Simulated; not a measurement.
# Cl6Gd4, PBE: a self-consistent calculation at fixed positions

Program: an electronic-structure code (development build), plane waves with its own PAW datasets. The cell matches entry 1532282 of the Crystallography Open Database, at 0.964 times its volume per atom.

## Input

Lengths are in Å, energies in eV and positions fractional. Keys for the starting density, mixing and convergence are left out.

```yaml
crystal:
  lattice:
    - [7.52366719, 1.92401574, 0.0]
    - [7.52366719, -1.92401574, 0.0]
    - [4.6634091, 0.0, -8.90513519]
  atoms:
    - { symbol: Cl, position: [0.65905, 0.65905, 0.48835] }
    - { symbol: Cl, position: [0.34095, 0.34095, 0.51165] }
    - { symbol: Cl, position: [0.76925, 0.76925, 0.11755] }
    - { symbol: Cl, position: [0.23075, 0.23075, 0.88245] }
    - { symbol: Gd, position: [0.40983, 0.40983, 0.94808] }
    - { symbol: Gd, position: [0.59017, 0.59017, 0.05192] }
    - { symbol: Cl, position: [0.95035, 0.95035, 0.73099] }
    - { symbol: Cl, position: [0.04965, 0.04965, 0.26901] }
    - { symbol: Gd, position: [0.1369, 0.1369, 0.70692] }
    - { symbol: Gd, position: [0.8631, 0.8631, 0.29308] }
kpoints:
  mp_grid: { grid: [5, 5, 2], shift: [0.0, 0.0, 0.5] }
magnetization:
  spin_polarized: true
scf:
  occupations: { method: fermi_dirac, width: 0.0567 }
hamiltonian:
  pseudopotentials: { kind: paw }
  xc: pbe
basis:
  ecutwfc: 420
```

## Result

- Free energy: -43824.2746 eV per cell, -4382.4275 eV per atom (its zero depends on the PAW datasets)
- Energy extrapolated to zero smearing: -43824.2434 eV per cell
- Valence electrons: 114
- k-points at the start of the run: 25 (the crystal's symmetry wasn't imposed)
- Spin: collinear
- Total spin moment of the cell: about 0.0 μB

Electrons near each atom are the smooth valence density's integral over a sphere (radii in Å: Cl 1.28, Gd 1.40). The spheres may overlap, only waves up to 11 Å⁻¹ are summed, and the values aren't ionic charges. The spin moments are the program's own, from other spheres that don't overlap.

| Atom | Electrons | Spin moment, μB |
|---|---|---|
| Cl 1 | 6.27 | 0.00 |
| Cl 2 | 6.27 | 0.00 |
| Cl 3 | 6.30 | 0.00 |
| Cl 4 | 6.30 | 0.00 |
| Gd 5 | 15.73 | 6.94 |
| Gd 6 | 15.73 | -6.94 |
| Cl 7 | 6.28 | 0.00 |
| Cl 8 | 6.28 | 0.00 |
| Gd 9 | 15.71 | 6.86 |
| Gd 10 | 15.71 | -6.86 |

Long-wave Fourier components of the smooth valence density, as its integral over the cell times exp(-iG·r), in electrons:

| h k l | d, Å | Re | Im |
|---|---|---|---|
| 0 0 1 | 8.905 | 17.7 | 0.00 |
| 1 1 1 | 7.163 | 24.4 | 0.00 |
| 1 1 0 | 6.665 | 1.96 | 0.00 |
| 1 1 2 | 4.898 | -24.8 | 0.00 |
| 0 0 2 | 4.453 | -0.41 | 0.00 |
| 1 1 -1 | 4.439 | -4.97 | 0.00 |
| 2 2 1 | 3.743 | -20.6 | 0.00 |
| 0 1 0 | 3.697 | -0.06 | 0.00 |
| 1 0 0 | 3.697 | -0.06 | 0.00 |
| 2 2 2 | 3.582 | -10.1 | 0.00 |
| 0 1 1 | 3.582 | 6.36 | 0.00 |
| 1 0 1 | 3.582 | 6.36 | 0.00 |
| 1 1 3 | 3.350 | -15.0 | 0.00 |
| 2 2 0 | 3.333 | -31.8 | 0.00 |

This state isn't known to be the ground state.
